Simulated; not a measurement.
# CH3, r2SCAN: a self-consistent calculation at fixed positions

Program: an electronic-structure code (development build), plane waves with its own PAW datasets. The system is an isolated atom, molecule or cluster in a periodic box.

## Input

Lengths are in Å, energies in eV and positions fractional. Keys for the starting density, mixing and convergence are left out.

```yaml
crystal:
  lattice:
    - [10.417937, 0.0, 0.0]
    - [0.0, 11.303294, 0.0]
    - [0.0, 0.0, 11.138125]
  atoms:
    - { symbol: C, position: [0.5259676, 0.511929756, 0.49345416], spin: 1.0 }
    - { symbol: H, position: [0.46490134, 0.517652449, 0.575677666] }
    - { symbol: H, position: [0.53509866, 0.427329528, 0.463689849] }
    - { symbol: H, position: [0.489421121, 0.572670472, 0.424322334] }
kpoints:
  mp_grid: { grid: [1, 1, 1], shift: [0.0, 0.0, 0.0] }
magnetization:
  spin_polarized: true
scf:
  occupations: { method: gaussian, width: 0.0877 }
hamiltonian:
  pseudopotentials: { kind: paw }
  xc: r2scan
basis:
  ecutwfc: 500
```

## Result

- Free energy: -298.0730 eV per cell, -74.5183 eV per atom (its zero depends on the PAW datasets)
- Energy extrapolated to zero smearing: -298.0730 eV per cell
- Valence electrons: 7
- k-points at the start of the run: 1
- Spin: collinear
- Total spin moment of the cell: about 1.0 μB

Electrons near each atom are the smooth valence density's integral over a sphere (radii in Å: C 1.06, H 0.66). The spheres may overlap, only waves up to 11 Å⁻¹ are summed, and the values aren't ionic charges. The spin moments are the program's own, from other spheres that don't overlap.

| Atom | Electrons | Spin moment, μB |
|---|---|---|
| C 1 | 4.23 | 0.16 |
| H 2 | 0.84 | 0.00 |
| H 3 | 0.97 | 0.00 |
| H 4 | 0.86 | 0.00 |

Long-wave Fourier components of the smooth valence density, as its integral over the cell times exp(-iG·r), in electrons:

| h k l | d, Å | Re | Im |
|---|---|---|---|
| 0 1 0 | 11.303 | -6.55 | 0.41 |
| 0 0 1 | 11.138 | -6.51 | -0.36 |
| 1 0 0 | 10.418 | -6.59 | 0.61 |
| 0 1 1 | 7.934 | 6.15 | -0.06 |
| 0 1 -1 | 7.934 | 6.04 | -0.65 |
| 1 1 0 | 7.660 | 6.24 | -0.96 |
| 1 -1 0 | 7.660 | 6.10 | -0.17 |
| 1 0 1 | 7.609 | 6.26 | -0.25 |
| 1 0 -1 | 7.609 | 6.02 | -0.94 |
| 1 1 1 | 6.312 | -5.98 | 0.59 |
| 1 1 -1 | 6.312 | -5.64 | 1.20 |
| 1 -1 1 | 6.312 | -5.74 | -0.05 |
| 1 -1 -1 | 6.312 | -5.62 | 0.49 |
| 0 2 0 | 5.652 | 5.36 | -0.72 |

This state isn't known to be the ground state.
